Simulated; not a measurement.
# O6BrNa2H6, a composed functional: a self-consistent calculation at fixed positions

Program: an electronic-structure code (development build), plane waves with its own PAW datasets. The cell is a crystal's, with a point defect. It was generated, and needn't be a real material.

## Input

Lengths are in Å, energies in eV and positions fractional. Keys for the starting density, mixing and convergence are left out.

```yaml
crystal:
  lattice:
    - [3.050091, 1.816855, 5.019732]
    - [-3.142273, 1.761315, 5.098466]
    - [-0.09419, -3.522193, 5.038619]
  atoms:
    - { symbol: O, position: [0.568411, 0.874796, 0.312617] }
    - { symbol: O, position: [0.293439, 0.574645, 0.869259] }
    - { symbol: O, position: [0.862395, 0.285454, 0.575033] }
    - { symbol: O, position: [0.403207, 0.133518, 0.704082] }
    - { symbol: O, position: [0.707603, 0.424086, 0.101805] }
    - { symbol: O, position: [0.119658, 0.718995, 0.431778] }
    - { symbol: Br, position: [0.502097, 0.502008, 0.49016] }
    - { symbol: Na, position: [0.850523, 0.818392, 0.833317] }
    - { symbol: Na, position: [0.184438, 0.146111, 0.167825] }
    - { symbol: H, position: [0.651907, 0.928802, 0.366296] }
    - { symbol: H, position: [0.365703, 0.645976, 0.959687] }
    - { symbol: H, position: [0.930165, 0.380205, 0.664061] }
    - { symbol: H, position: [0.360064, 0.06058, 0.621214] }
    - { symbol: H, position: [0.645642, 0.355305, 0.046023] }
    - { symbol: H, position: [0.051727, 0.635215, 0.341301] }
kpoints:
  mp_grid: { grid: [4, 4, 4], shift: [0.0, 0.0, 0.0] }
magnetization:
  spin_polarized: false
scf:
  occupations: { method: tetrahedron }
  lower_state_search: "off"
hamiltonian:
  pseudopotentials: { kind: paw }
  xc:
    exchange: { pbe: { weight: 1.0, kappa: 1.057, mu: 0.1223 } }
    correlation: lyp
basis:
  ecutwfc: 420
```

## Result

- Free energy: -9129.7478 eV per cell, -608.6499 eV per atom (its zero depends on the PAW datasets)
- Valence electrons: 67
- k-points at the start of the run: 36
- Spin: not polarised

Electrons near each atom are the smooth valence density's integral over a sphere (radii in Å: O 0.95, Br 1.40, Na 1.40, H 0.66). The spheres may overlap, only waves up to 11 Å⁻¹ are summed, and the values aren't ionic charges.

| Atom | Electrons |
|---|---|
| O 1 | 5.74 |
| O 2 | 5.55 |
| O 3 | 5.50 |
| O 4 | 5.67 |
| O 5 | 5.74 |
| O 6 | 5.53 |
| Br 7 | 5.88 |
| Na 8 | 8.28 |
| Na 9 | 8.28 |
| H 10 | 1.04 |
| H 11 | 0.65 |
| H 12 | 0.54 |
| H 13 | 0.93 |
| H 14 | 1.12 |
| H 15 | 0.60 |

Long-wave Fourier components of the smooth valence density, as its integral over the cell times exp(-iG·r), in electrons:

| h k l | d, Å | Re | Im |
|---|---|---|---|
| 1 1 1 | 5.051 | -17.1 | -0.25 |
| 1 0 0 | 5.051 | -2.37 | -1.06 |
| 0 1 0 | 5.048 | -1.82 | 0.83 |
| 0 0 1 | 4.999 | -2.55 | 0.79 |
| 0 1 1 | 4.430 | -2.37 | -2.28 |
| 1 1 0 | 4.365 | -0.50 | -0.58 |
| 1 0 1 | 4.295 | -0.82 | 1.45 |
| 1 2 1 | 3.121 | -6.52 | -0.76 |
| 1 0 -1 | 3.098 | 2.83 | -1.30 |
| 1 -1 0 | 3.095 | 2.80 | -3.85 |
| 2 1 1 | 3.074 | -8.10 | 0.59 |
| 1 1 2 | 3.072 | -4.58 | -1.24 |
| 0 1 -1 | 3.049 | 0.69 | 1.35 |
| 0 2 1 | 2.669 | 6.07 | -3.04 |

This state isn't known to be the ground state.
